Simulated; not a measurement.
# O2Ta2, PBEsol: a self-consistent calculation at fixed positions

Program: an electronic-structure code (development build), plane waves with its own PAW datasets. The cell is strained, with displaced atoms. It was generated, and needn't be a real material.

## Input

Lengths are in Å, energies in eV and positions fractional. Keys for the starting density, mixing and convergence are left out.

```yaml
crystal:
  lattice:
    - [-2.171138, 0.019722, 2.23097]
    - [2.114795, 0.003693, 2.174626]
    - [-0.016028, 4.510443, 0.023415]
  atoms:
    - { symbol: O, position: [0.947029, 0.006852, 0.982959] }
    - { symbol: O, position: [0.473597, 0.5212, 0.500235] }
    - { symbol: Ta, position: [0.014693, 0.988861, 0.495569] }
    - { symbol: Ta, position: [0.468887, 0.55277, 0.95437] }
kpoints:
  mp_grid: { grid: [6, 6, 4], shift: [0.0, 0.5, 0.5] }
magnetization:
  spin_polarized: false
scf:
  occupations: { method: cold, width: 0.0807 }
  lower_state_search: "off"
hamiltonian:
  pseudopotentials: { kind: paw }
  xc: pbesol
basis:
  ecutwfc: 420
```

## Result

- Free energy: -20733.3489 eV per cell, -5183.3372 eV per atom (its zero depends on the PAW datasets)
- Energy extrapolated to zero smearing: -20733.3490 eV per cell
- Valence electrons: 38
- k-points at the start of the run: 72
- Spin: not polarised

Electrons near each atom are the smooth valence density's integral over a sphere (radii in Å: O 0.95, Ta 1.40). The spheres may overlap, only waves up to 11 Å⁻¹ are summed, and the values aren't ionic charges.

| Atom | Electrons |
|---|---|
| O 1 | 5.82 |
| O 2 | 5.86 |
| Ta 3 | 11.72 |
| Ta 4 | 11.75 |

Long-wave Fourier components of the smooth valence density, as its integral over the cell times exp(-iG·r), in electrons:

| h k l | d, Å | Re | Im |
|---|---|---|---|
| 0 0 1 | 4.510 | -0.41 | 2.99 |
| 1 0 0 | 3.112 | -0.08 | -1.31 |
| 0 1 0 | 3.032 | 0.41 | 3.09 |
| 1 0 1 | 2.576 | -2.84 | 0.15 |
| 1 0 -1 | 2.546 | -3.03 | 2.69 |
| 0 1 1 | 2.519 | -2.82 | -0.56 |
| 0 1 -1 | 2.514 | -1.83 | 1.74 |
| 0 0 2 | 2.255 | 14.7 | 3.32 |
| 1 1 0 | 2.202 | 14.8 | 0.39 |
| 1 -1 0 | 2.142 | 13.4 | 3.48 |
| 1 1 1 | 1.987 | -0.27 | 1.57 |
| 1 1 -1 | 1.971 | -0.37 | -0.80 |
| 1 -1 1 | 1.940 | -1.20 | 3.30 |
| 1 -1 -1 | 1.930 | -0.03 | 1.27 |

This state isn't known to be the ground state.
